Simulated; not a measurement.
# Ca6As6, PBE: a self-consistent calculation at fixed positions

Program: an electronic-structure code (development build), plane waves with its own PAW datasets. The cell is strained, with displaced atoms. It was generated, and needn't be a real material.

## Input

Lengths are in Å, energies in eV and positions fractional. Keys for the starting density, mixing and convergence are left out.

```yaml
crystal:
  lattice:
    - [7.851908, -0.023329, -0.026972]
    - [-3.946157, 6.762306, -0.005154]
    - [-0.020323, -0.016218, 5.93949]
  atoms:
    - { symbol: Ca, position: [0.661669, 0.00767, 0.515677] }
    - { symbol: Ca, position: [0.336726, 0.320943, 0.493933] }
    - { symbol: Ca, position: [0.997642, 0.664794, 0.496152] }
    - { symbol: As, position: [0.998915, 0.005657, 0.287044] }
    - { symbol: As, position: [0.006501, 0.006854, 0.694529] }
    - { symbol: As, position: [0.320881, 0.66173, 0.220261] }
    - { symbol: As, position: [0.33709, 0.656049, 0.806085] }
    - { symbol: As, position: [0.685436, 0.338412, 0.183504] }
    - { symbol: As, position: [0.66338, 0.350025, 0.793335] }
    - { symbol: Ca, position: [0.331196, 0.003934, 5.2e-05] }
    - { symbol: Ca, position: [0.699339, 0.714942, 0.003769] }
    - { symbol: Ca, position: [0.000608, 0.287427, 0.002479] }
kpoints:
  mp_grid: { grid: [3, 3, 3], shift: [0.5, 0.0, 0.5] }
magnetization:
  spin_polarized: false
scf:
  occupations: { method: fermi_dirac }
  lower_state_search: "off"
hamiltonian:
  pseudopotentials: { kind: paw }
  xc: pbe
basis:
  ecutwfc: 420
```

## Result

- Free energy: -40050.0243 eV per cell, -3337.5020 eV per atom (its zero depends on the PAW datasets)
- Energy extrapolated to zero smearing: -40049.9865 eV per cell
- Valence electrons: 150
- k-points at the start of the run: 14
- Spin: not polarised

Electrons near each atom are the smooth valence density's integral over a sphere (radii in Å: Ca 1.40, As 1.40). The spheres may overlap, only waves up to 11 Å⁻¹ are summed, and the values aren't ionic charges.

| Atom | Electrons |
|---|---|
| Ca 1 | 8.43 |
| Ca 2 | 8.48 |
| Ca 3 | 8.45 |
| As 4 | 14.29 |
| As 5 | 14.27 |
| As 6 | 14.12 |
| As 7 | 14.12 |
| As 8 | 14.23 |
| As 9 | 14.22 |
| Ca 10 | 8.50 |
| Ca 11 | 8.51 |
| Ca 12 | 8.53 |

Long-wave Fourier components of the smooth valence density, as the integral over the cell of the density times exp(-iG·r), in electrons:

| h k l | d, Å | Re | Im |
|---|---|---|---|
| 1 -1 0 | 6.805 | 3.05 | 1.11 |
| 1 0 0 | 6.770 | 3.18 | 0.47 |
| 0 1 0 | 6.750 | 2.39 | -1.73 |
| 0 0 1 | 5.939 | 8.60 | -0.41 |
| 1 0 -1 | 4.484 | -11.3 | 5.83 |
| 1 -1 -1 | 4.482 | -12.9 | -1.52 |
| 0 1 -1 | 4.471 | -12.4 | -0.11 |
| 1 -1 1 | 4.468 | -10.4 | 3.41 |
| 0 1 1 | 4.447 | -10.8 | -1.21 |
| 1 0 1 | 4.446 | -13.2 | -1.06 |
| 2 -1 0 | 3.926 | 51.8 | 0.61 |
| 1 -2 0 | 3.915 | 50.1 | 3.62 |
| 1 1 0 | 3.894 | 48.4 | -0.86 |
| 2 -2 0 | 3.402 | -3.35 | 2.73 |

This state isn't known to be the ground state.
